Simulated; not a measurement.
# Se6Tl6B2, PBE: a self-consistent calculation at fixed positions

Program: an electronic-structure code (development build), plane waves with its own PAW datasets. The cell is a slab in vacuum. It was generated, and needn't be a real material.

## Input

Lengths are in Å, energies in eV and positions fractional. Keys for the starting density, mixing and convergence are left out.

```yaml
crystal:
  lattice:
    - [5.518022, 0.0, 0.0]
    - [-1.015332, -6.690906, 0.0]
    - [0.0, 0.0, 22.111574]
  atoms:
    - { symbol: Se, position: [0.681682, 0.466544, 0.261333] }
    - { symbol: Se, position: [0.293773, 0.546571, 0.045438] }
    - { symbol: Se, position: [0.223029, 0.143186, 0.186836] }
    - { symbol: Se, position: [0.709571, 0.81967, 0.413411] }
    - { symbol: Se, position: [0.743379, 0.84936, 0.112903] }
    - { symbol: Se, position: [0.18982, 0.160529, 0.345215] }
    - { symbol: Tl, position: [0.664738, 0.327309, 0.400431] }
    - { symbol: Tl, position: [0.264178, 0.654002, 0.185449] }
    - { symbol: Tl, position: [0.244745, 0.654309, 0.352056] }
    - { symbol: Tl, position: [0.751628, 0.325233, 0.129717] }
    - { symbol: Tl, position: [0.812369, 0.968468, 0.278008] }
    - { symbol: Tl, position: [0.193517, 0.054022, 0.049734] }
    - { symbol: B, position: [0.286196, 0.210839, 0.265188] }
    - { symbol: B, position: [0.59618, 0.753768, 0.034314] }
kpoints:
  mp_grid: { grid: [4, 3, 1], shift: [0.0, 0.0, 0.0] }
magnetization:
  spin_polarized: false
scf:
  occupations: { method: fermi_dirac }
  lower_state_search: "off"
hamiltonian:
  pseudopotentials: { kind: paw }
  xc: pbe
basis:
  ecutwfc: 420
```

## Result

- Free energy: -101790.3080 eV per cell, -7270.7363 eV per atom (its zero depends on the PAW datasets)
- Energy extrapolated to zero smearing: -101790.1916 eV per cell
- Valence electrons: 180
- k-points at the start of the run: 7
- Spin: not polarised

Electrons near each atom are the smooth valence density's integral over a sphere (radii in Å: Se 1.40, Tl 1.40, B 1.15). The spheres may overlap, only waves up to 11 Å⁻¹ are summed, and the values aren't ionic charges.

| Atom | Electrons |
|---|---|
| Se 1 | 14.84 |
| Se 2 | 14.97 |
| Se 3 | 15.27 |
| Se 4 | 14.78 |
| Se 5 | 15.06 |
| Se 6 | 15.23 |
| Tl 7 | 11.16 |
| Tl 8 | 11.17 |
| Tl 9 | 11.16 |
| Tl 10 | 11.18 |
| Tl 11 | 11.24 |
| Tl 12 | 11.16 |
| B 13 | 3.02 |
| B 14 | 2.53 |

Long-wave Fourier components of the smooth valence density, as the integral over the cell of the density times exp(-iG·r), in electrons:

| h k l | d, Å | Re | Im |
|---|---|---|---|
| 0 0 1 | 22.112 | 18.0 | -126 |
| 0 0 2 | 11.056 | -19.9 | -5.66 |
| 0 0 3 | 7.370 | 16.6 | -38.6 |
| 0 1 0 | 6.691 | 2.43 | -0.10 |
| 0 1 1 | 6.404 | -8.28 | 0.03 |
| 0 1 -1 | 6.404 | 3.74 | 4.75 |
| 0 1 2 | 5.724 | 1.66 | 15.0 |
| 0 1 -2 | 5.724 | -1.95 | 15.3 |
| 0 0 4 | 5.528 | -25.8 | -12.0 |
| 1 0 0 | 5.456 | -6.94 | -2.14 |
| 1 0 1 | 5.297 | 3.33 | -18.1 |
| 1 0 -1 | 5.297 | 0.76 | -22.5 |
| 0 1 3 | 4.954 | 10.5 | -5.80 |
| 0 1 -3 | 4.954 | -17.4 | 5.52 |

This state isn't known to be the ground state.
